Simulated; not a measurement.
# Sn2Nb2Rh2ZnFeSb, a composed functional: a self-consistent calculation at fixed positions

Program: an electronic-structure code (development build), plane waves with its own PAW datasets. The cell is a stack of two films. It was generated, and needn't be a real material.

## Input

Lengths are in Å, energies in eV and positions fractional. Keys for the starting density, mixing and convergence are left out.

```yaml
crystal:
  lattice:
    - [3.947611, 0.000606, 0.042842]
    - [-1.97328, 3.671886, -0.101836]
    - [0.118365, -0.256541, 12.332415]
  atoms:
    - { symbol: Sn, position: [0.852095, 0.038745, 0.294584] }
    - { symbol: Sn, position: [0.173428, 0.688974, 0.638562] }
    - { symbol: Nb, position: [0.512117, 0.334483, 0.208002], spin: 1.0 }
    - { symbol: Nb, position: [0.854029, 0.022495, 0.554372], spin: 1.0 }
    - { symbol: Rh, position: [0.846808, 0.01212, 0.040615], spin: 1.0 }
    - { symbol: Rh, position: [0.196283, 0.708652, 0.388383], spin: 1.0 }
    - { symbol: Zn, position: [0.960527, 0.835801, 0.768348] }
    - { symbol: Fe, position: [0.628244, 0.175864, 0.9028], spin: 4.0 }
    - { symbol: Sb, position: [0.308805, 0.51918, 0.832052] }
kpoints:
  mp_grid: { grid: [5, 5, 2], shift: [0.0, 0.5, 0.5] }
magnetization:
  spin_polarized: true
scf:
  occupations: { method: fermi_dirac }
hamiltonian:
  pseudopotentials: { kind: paw }
  xc: { exchange: r2scan, correlation: pbesol }
basis:
  ecutwfc: 500
```

## Result

- Free energy: -48401.3986 eV per cell, -5377.9332 eV per atom (its zero depends on the PAW datasets)
- Energy extrapolated to zero smearing: -48401.2903 eV per cell
- Valence electrons: 131
- k-points at the start of the run: 25
- Spin: collinear
- Total spin moment of the cell: about 4.8 μB

Electrons near each atom are the smooth valence density's integral over a sphere (radii in Å: Sn 1.40, Nb 1.40, Rh 1.40, Zn 1.40, Fe 1.40, Sb 1.40). The spheres may overlap, only waves up to 11 Å⁻¹ are summed, and the values aren't ionic charges. The spin moments are the program's own, from other spheres that don't overlap.

| Atom | Electrons | Spin moment, μB |
|---|---|---|
| Sn 1 | 12.84 | 0.00 |
| Sn 2 | 13.23 | 0.00 |
| Nb 3 | 11.26 | 0.09 |
| Nb 4 | 11.35 | 0.62 |
| Rh 5 | 16.10 | 0.65 |
| Rh 6 | 16.25 | 0.10 |
| Zn 7 | 12.38 | 0.00 |
| Fe 8 | 15.87 | 2.68 |
| Sb 9 | 13.64 | 0.00 |

Long-wave Fourier components of the smooth valence density, as its integral over the cell times exp(-iG·r), in electrons:

| h k l | d, Å | Re | Im |
|---|---|---|---|
| 0 0 1 | 12.322 | 3.73 | 7.80 |
| 0 0 2 | 6.161 | -9.62 | 16.9 |
| 0 0 3 | 4.107 | 4.13 | 8.73 |
| 0 1 0 | 3.670 | 19.1 | 7.37 |
| 0 1 -1 | 3.559 | 15.8 | -16.5 |
| 1 0 0 | 3.478 | 14.2 | 6.32 |
| 0 1 1 | 3.477 | -4.50 | -29.5 |
| 1 -1 0 | 3.475 | -7.22 | 16.4 |
| 1 -1 1 | 3.378 | 11.1 | -2.41 |
| 1 0 -1 | 3.349 | -21.9 | 14.9 |
| 1 0 1 | 3.345 | -7.07 | 21.7 |
| 1 -1 -1 | 3.312 | 7.03 | 6.08 |
| 0 1 -2 | 3.214 | 12.4 | 0.01 |
| 0 1 2 | 3.095 | 14.6 | -10.6 |

This state isn't known to be the ground state.
